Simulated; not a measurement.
# Ni4Pt4, r2SCAN: a self-consistent calculation at fixed positions

Program: an electronic-structure code (development build), plane waves with its own PAW datasets. The cell is a known structure type with other elements put in, then strained and with its atoms displaced. It was generated, and needn't be a real material.

## Input

Lengths are in Å, energies in eV and positions fractional. Keys for the starting density, mixing and convergence are left out.

```yaml
crystal:
  lattice:
    - [6.321962, -0.115273, -0.17444]
    - [-0.068071, 3.826829, -0.034226]
    - [-0.135342, -0.044969, 4.906058]
  atoms:
    - { symbol: Ni, position: [0.034297, 0.246409, 0.620154] }
    - { symbol: Ni, position: [0.463924, 0.743627, 0.142985] }
    - { symbol: Ni, position: [0.531433, 0.258821, 0.86416] }
    - { symbol: Ni, position: [0.951972, 0.754185, 0.368543] }
    - { symbol: Pt, position: [0.178529, 0.278695, 0.132106] }
    - { symbol: Pt, position: [0.322374, 0.735143, 0.644964] }
    - { symbol: Pt, position: [0.663158, 0.243525, 0.36672] }
    - { symbol: Pt, position: [0.834135, 0.759685, 0.873061] }
kpoints:
  mp_grid: { grid: [3, 5, 4], shift: [0.5, 0.0, 0.0] }
magnetization:
  spin_polarized: false
scf:
  occupations: { method: fermi_dirac, width: 0.0441 }
  lower_state_search: "off"
hamiltonian:
  pseudopotentials: { kind: paw }
  xc: r2scan
basis:
  ecutwfc: 500
```

## Result

- Free energy: -73525.8645 eV per cell, -9190.7331 eV per atom (its zero depends on the PAW datasets)
- Energy extrapolated to zero smearing: -73525.7998 eV per cell
- Valence electrons: 144
- k-points at the start of the run: 31
- Spin: not polarised

Electrons near each atom are the smooth valence density's integral over a sphere (radii in Å: Ni 1.38, Pt 1.40). The spheres may overlap, only waves up to 11 Å⁻¹ are summed, and the values aren't ionic charges.

| Atom | Electrons |
|---|---|
| Ni 1 | 17.81 |
| Ni 2 | 17.84 |
| Ni 3 | 17.78 |
| Ni 4 | 17.81 |
| Pt 5 | 16.90 |
| Pt 6 | 16.95 |
| Pt 7 | 16.97 |
| Pt 8 | 16.88 |

Long-wave Fourier components of the smooth valence density, as its integral over the cell times exp(-iG·r), in electrons:

| h k l | d, Å | Re | Im |
|---|---|---|---|
| 1 0 0 | 6.312 | -0.70 | -0.37 |
| 0 0 1 | 4.900 | -0.67 | -0.89 |
| 1 0 -1 | 3.979 | -24.2 | -2.13 |
| 0 1 0 | 3.824 | -2.94 | 0.15 |
| 1 0 1 | 3.770 | -21.2 | -0.30 |
| 1 -1 0 | 3.325 | 2.96 | 2.34 |
| 1 1 0 | 3.219 | 0.40 | 5.45 |
| 2 0 0 | 3.156 | 24.6 | 2.73 |
| 0 1 -1 | 3.044 | -9.59 | 0.64 |
| 0 1 1 | 2.986 | 6.09 | 1.81 |
| 1 -1 -1 | 2.767 | 13.1 | -0.21 |
| 1 1 -1 | 2.747 | -14.6 | -1.18 |
| 1 -1 1 | 2.736 | 16.6 | -0.80 |
| 2 0 -1 | 2.723 | 5.68 | 1.29 |

This state isn't known to be the ground state.
